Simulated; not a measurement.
# Zn2Fe4O8, PBE: a self-consistent calculation at fixed positions

Program: an electronic-structure code (development build), plane waves with its own PAW datasets. The cell matches entry 1010130 of the Crystallography Open Database, at 0.962 times its volume per atom.

## Input

Lengths are in Å, energies in eV and positions fractional. Keys for the starting density, mixing and convergence are left out.

```yaml
crystal:
  lattice:
    - [0.0, 4.12096743, 4.12096743]
    - [4.12096743, 0.0, 4.12096743]
    - [4.12096743, 4.12096743, 0.0]
  atoms:
    - { symbol: Zn, position: [0.0, 0.0, 0.0] }
    - { symbol: Zn, position: [0.25, 0.25, 0.25] }
    - { symbol: Fe, position: [0.625, 0.625, 0.625], spin: 4.0 }
    - { symbol: Fe, position: [0.125, 0.625, 0.625], spin: -4.0 }
    - { symbol: Fe, position: [0.625, 0.625, 0.125], spin: 4.0 }
    - { symbol: Fe, position: [0.625, 0.125, 0.625], spin: -4.0 }
    - { symbol: O, position: [0.375, 0.375, 0.375] }
    - { symbol: O, position: [0.375, 0.875, 0.875] }
    - { symbol: O, position: [0.375, 0.375, 0.875] }
    - { symbol: O, position: [0.875, 0.375, 0.875] }
    - { symbol: O, position: [0.875, 0.375, 0.375] }
    - { symbol: O, position: [0.875, 0.875, 0.875] }
    - { symbol: O, position: [0.375, 0.875, 0.375] }
    - { symbol: O, position: [0.875, 0.875, 0.375] }
kpoints:
  mp_grid: { grid: [4, 4, 4], shift: [0.0, 0.0, 0.0] }
magnetization:
  spin_polarized: true
scf:
  occupations: { method: fermi_dirac }
hamiltonian:
  pseudopotentials: { kind: paw }
  xc: pbe
basis:
  ecutwfc: 420
```

## Result

- Free energy: -29094.5367 eV per cell, -2078.1812 eV per atom (its zero depends on the PAW datasets)
- Energy extrapolated to zero smearing: -29094.4167 eV per cell
- Valence electrons: 136
- k-points at the start of the run: 18
- Spin: collinear
- Total spin moment of the cell: about 0.0 μB

Electrons near each atom are the smooth valence density's integral over a sphere (radii in Å: Zn 1.40, Fe 1.40, O 0.95). The spheres may overlap, only waves up to 11 Å⁻¹ are summed, and the values aren't ionic charges. The spin moments are the program's own, from other spheres that don't overlap.

| Atom | Electrons | Spin moment, μB |
|---|---|---|
| Zn 1 | 13.23 | 0.00 |
| Zn 2 | 13.23 | 0.00 |
| Fe 3 | 15.76 | 3.50 |
| Fe 4 | 15.75 | -3.50 |
| Fe 5 | 15.76 | 3.50 |
| Fe 6 | 15.75 | -3.50 |
| O 7 | 5.74 | -0.09 |
| O 8 | 5.74 | 0.09 |
| O 9 | 5.74 | -0.09 |
| O 10 | 5.74 | 0.09 |
| O 11 | 5.74 | 0.09 |
| O 12 | 5.74 | -0.09 |
| O 13 | 5.74 | 0.09 |
| O 14 | 5.74 | -0.09 |

Long-wave Fourier components of the smooth valence density, as its integral over the cell times exp(-iG·r), in electrons:

| h k l | d, Å | Re | Im |
|---|---|---|---|
| 0 0 1 | 4.758 | -9.05 | 9.05 |
| 0 1 0 | 4.758 | -9.05 | 9.05 |
| 1 0 0 | 4.758 | -9.05 | 9.05 |
| 1 1 1 | 4.758 | -9.05 | -9.05 |
| 0 1 -1 | 2.914 | 16.5 | 0.00 |
| 1 0 -1 | 2.914 | 16.5 | 0.00 |
| 1 1 2 | 2.914 | 16.5 | 0.00 |
| 1 2 1 | 2.914 | 16.5 | 0.00 |
| 1 -1 0 | 2.914 | 16.5 | 0.00 |
| 2 1 1 | 2.914 | 16.5 | 0.00 |
| 0 1 2 | 2.485 | 21.7 | 21.7 |
| 0 2 1 | 2.485 | 21.7 | 21.7 |
| 1 0 2 | 2.485 | 21.7 | 21.7 |
| 1 1 -1 | 2.485 | 21.7 | -21.7 |

This state isn't known to be the ground state.
